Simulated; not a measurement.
# O8Se2Pt4, PBEsol: a self-consistent calculation at fixed positions

Program: an electronic-structure code (development build), plane waves with its own PAW datasets. The cell is a known structure type with other elements put in, then strained and with its atoms displaced. It was generated, and needn't be a real material.

## Input

Lengths are in Å, energies in eV and positions fractional. Keys for the starting density, mixing and convergence are left out.

```yaml
crystal:
  lattice:
    - [-2.874365, 4.974455, -0.034668]
    - [2.931321, -0.010195, 6.292714]
    - [2.955063, 5.02147, -0.019203]
  atoms:
    - { symbol: O, position: [0.810217, 0.101091, 0.261926] }
    - { symbol: O, position: [0.294747, 0.103518, 0.140483] }
    - { symbol: O, position: [0.14897, 0.381555, 0.296947] }
    - { symbol: O, position: [0.2419, 0.387649, 0.807159] }
    - { symbol: O, position: [0.201274, 0.900465, 0.736582] }
    - { symbol: O, position: [0.684444, 0.876657, 0.880017] }
    - { symbol: O, position: [0.851007, 0.602499, 0.711557] }
    - { symbol: O, position: [0.758546, 0.610522, 0.169576] }
    - { symbol: Se, position: [0.147716, 0.252723, 0.129922] }
    - { symbol: Se, position: [0.882013, 0.749949, 0.880483] }
    - { symbol: Pt, position: [0.442825, 0.26002, 0.443858] }
    - { symbol: Pt, position: [0.819196, 0.249053, 0.798767] }
    - { symbol: Pt, position: [0.53004, 0.747829, 0.564955] }
    - { symbol: Pt, position: [0.204168, 0.765509, 0.187066] }
kpoints:
  mp_grid: { grid: [4, 3, 4], shift: [0.0, 0.0, 0.0] }
magnetization:
  spin_polarized: false
scf:
  occupations: { method: tetrahedron }
  lower_state_search: "off"
hamiltonian:
  pseudopotentials: { kind: paw }
  xc: pbesol
basis:
  ecutwfc: 420
```

## Result

- Free energy: -64839.3617 eV per cell, -4631.3830 eV per atom (its zero depends on the PAW datasets)
- Valence electrons: 152
- k-points at the start of the run: 26
- Spin: not polarised

Electrons near each atom are the smooth valence density's integral over a sphere (radii in Å: O 0.95, Se 1.40, Pt 1.40). The spheres may overlap, only waves up to 11 Å⁻¹ are summed, and the values aren't ionic charges.

| Atom | Electrons |
|---|---|
| O 1 | 5.73 |
| O 2 | 6.04 |
| O 3 | 6.08 |
| O 4 | 5.74 |
| O 5 | 5.87 |
| O 6 | 5.85 |
| O 7 | 5.81 |
| O 8 | 6.10 |
| Se 9 | 19.98 |
| Se 10 | 20.13 |
| Pt 11 | 16.63 |
| Pt 12 | 16.60 |
| Pt 13 | 16.61 |
| Pt 14 | 16.64 |

Long-wave Fourier components of the smooth valence density, as its integral over the cell times exp(-iG·r), in electrons:

| h k l | d, Å | Re | Im |
|---|---|---|---|
| 0 1 0 | 6.285 | 0.52 | -0.03 |
| 1 0 1 | 4.997 | -0.36 | 2.82 |
| 0 0 1 | 4.704 | 9.53 | 0.48 |
| 0 1 1 | 4.701 | -8.65 | 1.33 |
| 1 -1 0 | 4.662 | 9.20 | 0.11 |
| 1 0 0 | 4.630 | 6.67 | -4.99 |
| 1 -1 1 | 3.932 | -0.80 | -5.58 |
| 1 1 1 | 3.891 | -1.79 | 1.09 |
| 0 1 -1 | 3.231 | 16.6 | 4.59 |
| 0 2 1 | 3.229 | -12.8 | -1.01 |
| 1 -2 0 | 3.227 | -18.2 | 4.37 |
| 1 1 0 | 3.196 | -15.3 | -3.09 |
| 0 2 0 | 3.142 | -59.7 | 3.74 |
| 1 -1 -1 | 2.914 | 3.52 | 0.40 |

This state isn't known to be the ground state.
